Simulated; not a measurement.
# TePb2Br6, PBE0: a self-consistent calculation at fixed positions

Program: an electronic-structure code (development build), plane waves with its own PAW datasets. The cell is a known structure type with other elements put in, at an estimated volume. It was generated, and needn't be a real material.

## Input

Lengths are in Å, energies in eV and positions fractional. Keys for the starting density, mixing and convergence are left out.

```yaml
crystal:
  lattice:
    - [0.0, 7.27296, 0.0]
    - [7.27296, 0.0, 0.0]
    - [3.63648, 3.63648, -5.142805]
  atoms:
    - { symbol: Te, position: [0.0, 0.0, 0.0] }
    - { symbol: Pb, position: [0.25, 0.75, 0.5] }
    - { symbol: Pb, position: [0.75, 0.25, 0.5] }
    - { symbol: Br, position: [0.25, 0.25, 0.5] }
    - { symbol: Br, position: [0.75, 0.75, 0.5] }
    - { symbol: Br, position: [0.251, 0.251, 0.0] }
    - { symbol: Br, position: [0.251, 0.749, 0.0] }
    - { symbol: Br, position: [0.749, 0.749, 0.0] }
    - { symbol: Br, position: [0.749, 0.251, 0.0] }
kpoints:
  mp_grid: { grid: [2, 2, 2], shift: [0, 0, 0] }
magnetization:
  spin_polarized: false
scf:
  occupations: { method: fermi_dirac, width: 0.0319 }
hamiltonian:
  pseudopotentials: { kind: paw }
  xc: pbe0
basis:
  ecutwfc: 420
```

## Result

The hybrid ran on the mesh above. Its free energy and density were then corrected to a 3×3×4 mesh, by adding the change that a PBE run showed between the two meshes.

- Free energy: -47507.7868 eV per cell, -5278.6430 eV per atom (its zero depends on the PAW datasets)
- Valence electrons: 86
- k-points at the start of the run: 4
- Spin: not polarised

Electrons near each atom are the smooth valence density's integral over a sphere (radii in Å: Te 1.40, Pb 1.40, Br 1.40). The spheres may overlap, only waves up to 11 Å⁻¹ are summed, and the values aren't ionic charges.

| Atom | Electrons |
|---|---|
| Te 1 | 14.04 |
| Pb 2 | 11.72 |
| Pb 3 | 11.72 |
| Br 4 | 6.10 |
| Br 5 | 6.10 |
| Br 6 | 6.10 |
| Br 7 | 6.10 |
| Br 8 | 6.10 |
| Br 9 | 6.10 |

Long-wave Fourier components of the smooth valence density, as its integral over the cell times exp(-iG·r), in electrons:

| h k l | d, Å | Re | Im |
|---|---|---|---|
| 0 1 0 | 5.938 | 13.3 | 0.00 |
| 0 1 1 | 5.938 | 13.3 | 0.00 |
| 1 0 0 | 5.938 | 13.3 | 0.00 |
| 1 0 1 | 5.938 | 13.3 | 0.00 |
| 0 0 1 | 5.143 | 1.43 | 0.00 |
| 1 1 1 | 5.143 | 1.43 | 0.00 |
| 1 -1 0 | 5.143 | 1.43 | 0.00 |
| 1 1 0 | 3.636 | 20.4 | 0.00 |
| 1 1 2 | 3.636 | 20.4 | 0.00 |
| 1 -1 1 | 3.636 | 20.4 | 0.00 |
| 1 -1 -1 | 3.636 | 20.4 | 0.00 |
| 0 2 1 | 3.636 | 20.4 | 0.00 |
| 2 0 1 | 3.636 | 20.4 | 0.00 |
| 0 1 2 | 3.101 | 9.40 | 0.00 |

This state isn't known to be the ground state.
